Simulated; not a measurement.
# Au4Sn2U2, r2SCAN: a self-consistent calculation at fixed positions

Program: an electronic-structure code (development build), plane waves with its own PAW datasets. The cell matches entry 1510466 of the Crystallography Open Database, at 1.027 times its volume per atom.

## Input

Lengths are in Å, energies in eV and positions fractional. Keys for the starting density, mixing and convergence are left out.

```yaml
crystal:
  lattice:
    - [3.51288962, 3.51288962, 7.02577925]
    - [7.02577925, 3.51288962, 3.51288962]
    - [3.51288962, 7.02577925, 3.51288962]
  atoms:
    - { symbol: Au, position: [0.125, 0.125, 0.125], spin: 0.0 }
    - { symbol: Au, position: [0.625, 0.625, 0.625], spin: 0.0 }
    - { symbol: Au, position: [0.375, 0.375, 0.375], spin: 0.0 }
    - { symbol: Au, position: [0.875, 0.875, 0.875], spin: 0.0 }
    - { symbol: Sn, position: [0.0, 0.0, 0.0], spin: 0.0 }
    - { symbol: Sn, position: [0.5, 0.5, 0.5], spin: 0.0 }
    - { symbol: U, position: [0.25, 0.25, 0.25], spin: 2.0 }
    - { symbol: U, position: [0.75, 0.75, 0.75], spin: -2.0 }
kpoints:
  mp_grid: { grid: [4, 4, 4], shift: [0.5, 0.5, 0.5] }
magnetization:
  spin_polarized: true
scf:
  occupations: { method: fermi_dirac }
hamiltonian:
  pseudopotentials: { kind: paw }
  xc: r2scan
basis:
  ecutwfc: 500
```

## Result

- Free energy: -92933.0138 eV per cell, -11616.6267 eV per atom (its zero depends on the PAW datasets)
- Energy extrapolated to zero smearing: -92932.9494 eV per cell
- Valence electrons: 132
- k-points at the start of the run: 32 (the crystal's symmetry wasn't imposed)
- Spin: collinear
- Total spin moment of the cell: about 0.0 μB

Electrons near each atom are the smooth valence density's integral over a sphere (radii in Å: Au 1.40, Sn 1.40, U 1.40). The spheres may overlap, only waves up to 11 Å⁻¹ are summed, and the values aren't ionic charges. The spin moments are the program's own, from other spheres that don't overlap.

| Atom | Electrons | Spin moment, μB |
|---|---|---|
| Au 1 | 17.98 | 0.01 |
| Au 2 | 17.98 | -0.01 |
| Au 3 | 17.98 | 0.01 |
| Au 4 | 17.98 | -0.01 |
| Sn 5 | 12.23 | 0.00 |
| Sn 6 | 12.23 | 0.00 |
| U 7 | 10.89 | 2.44 |
| U 8 | 10.89 | -2.44 |

Long-wave Fourier components of the smooth valence density, as the integral over the cell of the density times exp(-iG·r), in electrons:

| h k l | d, Å | Re | Im |
|---|---|---|---|
| 0 1 1 | 4.056 | 4.01 | 0.00 |
| 1 1 0 | 4.056 | 4.01 | 0.00 |
| 1 0 1 | 4.056 | 4.01 | 0.00 |
| 2 2 2 | 4.056 | 4.02 | 0.00 |
| 1 2 1 | 3.513 | -20.9 | 0.00 |
| 2 1 1 | 3.513 | -20.9 | 0.00 |
| 1 1 2 | 3.513 | -20.9 | 0.00 |
| 0 1 -1 | 2.484 | 59.8 | 0.00 |
| 1 -1 0 | 2.484 | 59.7 | 0.00 |
| 1 0 -1 | 2.484 | 59.7 | 0.00 |
| 2 3 3 | 2.484 | 59.8 | 0.00 |
| 3 3 2 | 2.484 | 59.7 | 0.00 |
| 3 2 3 | 2.484 | 59.7 | 0.00 |
| 0 2 0 | 2.118 | 6.14 | 0.00 |

This state isn't known to be the ground state. An open f shell has many self-consistent states, and a run often ends in a higher one.
